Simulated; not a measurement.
# Co2Er2Si4, PBE: a self-consistent calculation at fixed positions

Program: an electronic-structure code (development build), plane waves with its own PAW datasets. The cell is a known structure type with other elements put in, then strained and with its atoms displaced. It was generated, and needn't be a real material.

## Input

Lengths are in Å, energies in eV and positions fractional. Keys for the starting density, mixing and convergence are left out.

```yaml
crystal:
  lattice:
    - [3.917472, -0.035215, 0.022385]
    - [2.030371, -7.91384, 0.059444]
    - [-0.022127, 0.023446, -3.980959]
  atoms:
    - { symbol: Co, position: [0.67924, 0.683353, 0.238278] }
    - { symbol: Co, position: [0.315923, 0.321476, 0.788348] }
    - { symbol: Er, position: [0.078616, 0.783146, 0.746315] }
    - { symbol: Er, position: [0.903632, 0.203812, 0.273972] }
    - { symbol: Si, position: [0.438699, 0.071702, 0.754007] }
    - { symbol: Si, position: [0.531355, 0.935049, 0.273412] }
    - { symbol: Si, position: [0.237668, 0.494098, 0.269722] }
    - { symbol: Si, position: [0.713553, 0.49742, 0.751364] }
kpoints:
  mp_grid: { grid: [5, 3, 5], shift: [0.0, 0.0, 0.5] }
magnetization:
  spin_polarized: false
scf:
  occupations: { method: fermi_dirac }
  lower_state_search: "off"
hamiltonian:
  pseudopotentials: { kind: paw }
  xc: pbe
basis:
  ecutwfc: 420
```

## Result

- Free energy: -36971.2362 eV per cell, -4621.4045 eV per atom (its zero depends on the PAW datasets)
- Energy extrapolated to zero smearing: -36970.6770 eV per cell
- Valence electrons: 94
- k-points at the start of the run: 38
- Spin: not polarised

Electrons near each atom are the smooth valence density's integral over a sphere (radii in Å: Co 1.39, Er 1.40, Si 1.40). The spheres may overlap, only waves up to 11 Å⁻¹ are summed, and the values aren't ionic charges.

| Atom | Electrons |
|---|---|
| Co 1 | 17.28 |
| Co 2 | 17.37 |
| Er 3 | 20.15 |
| Er 4 | 20.16 |
| Si 5 | 4.23 |
| Si 6 | 4.21 |
| Si 7 | 3.57 |
| Si 8 | 3.55 |

Long-wave Fourier components of the smooth valence density, as its integral over the cell times exp(-iG·r), in electrons:

| h k l | d, Å | Re | Im |
|---|---|---|---|
| 0 1 0 | 7.895 | -4.11 | 0.31 |
| 0 0 1 | 3.981 | 1.02 | -0.15 |
| 0 2 0 | 3.947 | -41.8 | -1.79 |
| 1 1 0 | 3.818 | 1.97 | 2.09 |
| 1 0 0 | 3.786 | 12.8 | 1.02 |
| 0 1 -1 | 3.571 | 2.48 | 1.30 |
| 0 1 1 | 3.538 | -7.70 | -1.68 |
| 1 2 0 | 3.170 | 7.86 | -2.61 |
| 1 -1 0 | 3.115 | 15.4 | 0.46 |
| 0 2 -1 | 2.820 | 29.5 | 3.02 |
| 0 2 1 | 2.786 | -30.5 | 2.00 |
| 1 1 -1 | 2.774 | 31.5 | 3.72 |
| 1 0 -1 | 2.754 | -38.0 | -3.92 |
| 1 1 1 | 2.737 | -39.5 | 1.25 |

This state isn't known to be the ground state.
